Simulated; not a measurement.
# Zn2C4O8, a composed functional: a self-consistent calculation at fixed positions

Program: an electronic-structure code (development build), plane waves with its own PAW datasets. The cell is a slab in vacuum. It was generated, and needn't be a real material.

## Input

Lengths are in Å, energies in eV and positions fractional. Keys for the starting density, mixing and convergence are left out.

```yaml
crystal:
  lattice:
    - [5.204303, 0.0, 0.0]
    - [2.532807, -4.477716, 0.0]
    - [0.0, 0.0, 20.57572219]
  atoms:
    - { symbol: Zn, position: [0.372565, 0.342339, 0.55122373] }
    - { symbol: Zn, position: [0.031163, 0.995941, 0.49798767] }
    - { symbol: C, position: [0.54446, 0.525854, 0.41310822] }
    - { symbol: C, position: [0.70987, 0.664098, 0.51842446] }
    - { symbol: C, position: [0.07302, 0.485829, 0.42691509] }
    - { symbol: C, position: [0.541215, 0.045569, 0.42173892] }
    - { symbol: O, position: [0.581478, 0.539699, 0.57563896] }
    - { symbol: O, position: [0.034103, 0.022421, 0.58689178] }
    - { symbol: O, position: [0.056894, 0.506211, 0.58238254] }
    - { symbol: O, position: [0.813672, 0.418565, 0.46807591] }
    - { symbol: O, position: [0.353564, 0.386832, 0.45703292] }
    - { symbol: O, position: [0.923955, 0.780067, 0.46953965] }
    - { symbol: O, position: [0.568557, 0.987824, 0.58177806] }
    - { symbol: O, position: [0.416054, 0.864419, 0.46304025] }
kpoints:
  mp_grid: { grid: [4, 4, 1], shift: [0.5, 0.5, 0.0] }
magnetization:
  spin_polarized: false
scf:
  occupations: { method: fermi_dirac, width: 0.0337 }
  lower_state_search: "off"
hamiltonian:
  pseudopotentials: { kind: paw }
  xc: { exchange: r2scan, correlation: pbesol }
efield:
  axis: 3
  dipole_correction: true
  amplitude: 0.05
basis:
  ecutwfc: 500
```

## Result

- Free energy: -12190.3443 eV per cell, -870.7389 eV per atom (its zero depends on the PAW datasets)
- Energy extrapolated to zero smearing: -12190.3294 eV per cell
- Valence electrons: 88
- k-points at the start of the run: 8
- Spin: not polarised

Electrons near each atom are the smooth valence density's integral over a sphere (radii in Å: Zn 1.40, C 1.06, O 0.95). The spheres may overlap, only waves up to 11 Å⁻¹ are summed, and the values aren't ionic charges.

| Atom | Electrons |
|---|---|
| Zn 1 | 13.75 |
| Zn 2 | 13.24 |
| C 3 | 3.28 |
| C 4 | 3.72 |
| C 5 | 3.99 |
| C 6 | 3.41 |
| O 7 | 5.54 |
| O 8 | 5.34 |
| O 9 | 5.62 |
| O 10 | 5.84 |
| O 11 | 5.91 |
| O 12 | 5.95 |
| O 13 | 5.48 |
| O 14 | 5.72 |

Long-wave Fourier components of the smooth valence density, as its integral over the cell times exp(-iG·r), in electrons:

| h k l | d, Å | Re | Im |
|---|---|---|---|
| 0 0 1 | 20.576 | -81.3 | 4.95 |
| 0 0 2 | 10.288 | 63.2 | -8.14 |
| 0 0 3 | 6.859 | -38.9 | 8.30 |
| 0 0 4 | 5.144 | 14.9 | -5.09 |
| 1 0 0 | 4.530 | -0.95 | -3.65 |
| 0 1 0 | 4.478 | -3.81 | -1.82 |
| 1 1 0 | 4.469 | -0.39 | 5.59 |
| 1 0 1 | 4.424 | 1.32 | 4.01 |
| 1 0 -1 | 4.424 | -0.76 | 2.95 |
| 0 1 1 | 4.375 | 5.07 | 2.33 |
| 0 1 -1 | 4.375 | 1.20 | 0.70 |
| 1 1 1 | 4.367 | -1.55 | -5.06 |
| 1 1 -1 | 4.367 | 1.16 | -5.17 |
| 1 0 2 | 4.146 | -0.36 | -3.23 |

This state isn't known to be the ground state.
